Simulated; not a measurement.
# S4Cs4Mn2, RPBE: a self-consistent calculation at fixed positions

Program: an electronic-structure code (development build), plane waves with its own PAW datasets. The cell is a known structure type with other elements put in, at an estimated volume. It was generated, and needn't be a real material.

## Input

Lengths are in Å, energies in eV and positions fractional. Keys for the starting density, mixing and convergence are left out.

```yaml
crystal:
  lattice:
    - [0.0, 0.0, 6.43711]
    - [7.279712, 0.0, 0.0]
    - [3.639856, 6.718318, -3.218555]
  atoms:
    - { symbol: S, position: [0.8996, 0.2877, 0.7992] }
    - { symbol: S, position: [0.1004, 0.7123, 0.2008] }
    - { symbol: S, position: [0.6004, 0.0869, 0.2008] }
    - { symbol: S, position: [0.3996, 0.9131, 0.7992] }
    - { symbol: Cs, position: [0.14885, 0.19605, 0.2977] }
    - { symbol: Cs, position: [0.85115, 0.80395, 0.7023] }
    - { symbol: Cs, position: [0.35115, 0.49375, 0.7023] }
    - { symbol: Cs, position: [0.64885, 0.50625, 0.2977] }
    - { symbol: Mn, position: [0.25, 0.0, 0.0] }
    - { symbol: Mn, position: [0.75, 0.0, 0.0] }
kpoints:
  mp_grid: { grid: [3, 3, 3], shift: [0.0, 0.0, 0.5] }
magnetization:
  spin_polarized: false
scf:
  occupations: { method: fermi_dirac, width: 0.1071 }
  lower_state_search: "off"
hamiltonian:
  pseudopotentials: { kind: paw }
  xc: rpbe
basis:
  ecutwfc: 420
```

## Result

- Free energy: -34155.4704 eV per cell, -3415.5470 eV per atom (its zero depends on the PAW datasets)
- Energy extrapolated to zero smearing: -34155.1962 eV per cell
- Valence electrons: 90
- k-points at the start of the run: 8
- Spin: not polarised

Electrons near each atom are the smooth valence density's integral over a sphere (radii in Å: S 1.32, Cs 1.40, Mn 1.40). The spheres may overlap, only waves up to 11 Å⁻¹ are summed, and the values aren't ionic charges.

| Atom | Electrons |
|---|---|
| S 1 | 5.28 |
| S 2 | 5.28 |
| S 3 | 5.28 |
| S 4 | 5.28 |
| Cs 5 | 6.73 |
| Cs 6 | 6.73 |
| Cs 7 | 6.73 |
| Cs 8 | 6.73 |
| Mn 9 | 14.15 |
| Mn 10 | 14.15 |

Long-wave Fourier components of the smooth valence density, as its integral over the cell times exp(-iG·r), in electrons:

| h k l | d, Å | Re | Im |
|---|---|---|---|
| 0 0 1 | 6.718 | 25.8 | 0.00 |
| 0 1 0 | 6.401 | 24.7 | 0.00 |
| 0 1 1 | 6.401 | 24.7 | 0.00 |
| 1 1 -1 | 3.917 | 0.91 | 0.00 |
| 1 -1 0 | 3.917 | 0.91 | 0.00 |
| 1 1 1 | 3.917 | -0.91 | 0.00 |
| 1 -1 -2 | 3.917 | -0.91 | 0.00 |
| 0 1 2 | 3.815 | 30.9 | 0.00 |
| 0 1 -1 | 3.815 | 30.9 | 0.00 |
| 0 2 1 | 3.640 | 6.70 | 0.00 |
| 0 0 2 | 3.359 | -0.66 | 0.00 |
| 2 0 -1 | 3.219 | 4.13 | 0.00 |
| 0 2 0 | 3.200 | 20.2 | 0.00 |
| 0 2 2 | 3.200 | 20.2 | 0.00 |

This state isn't known to be the ground state.
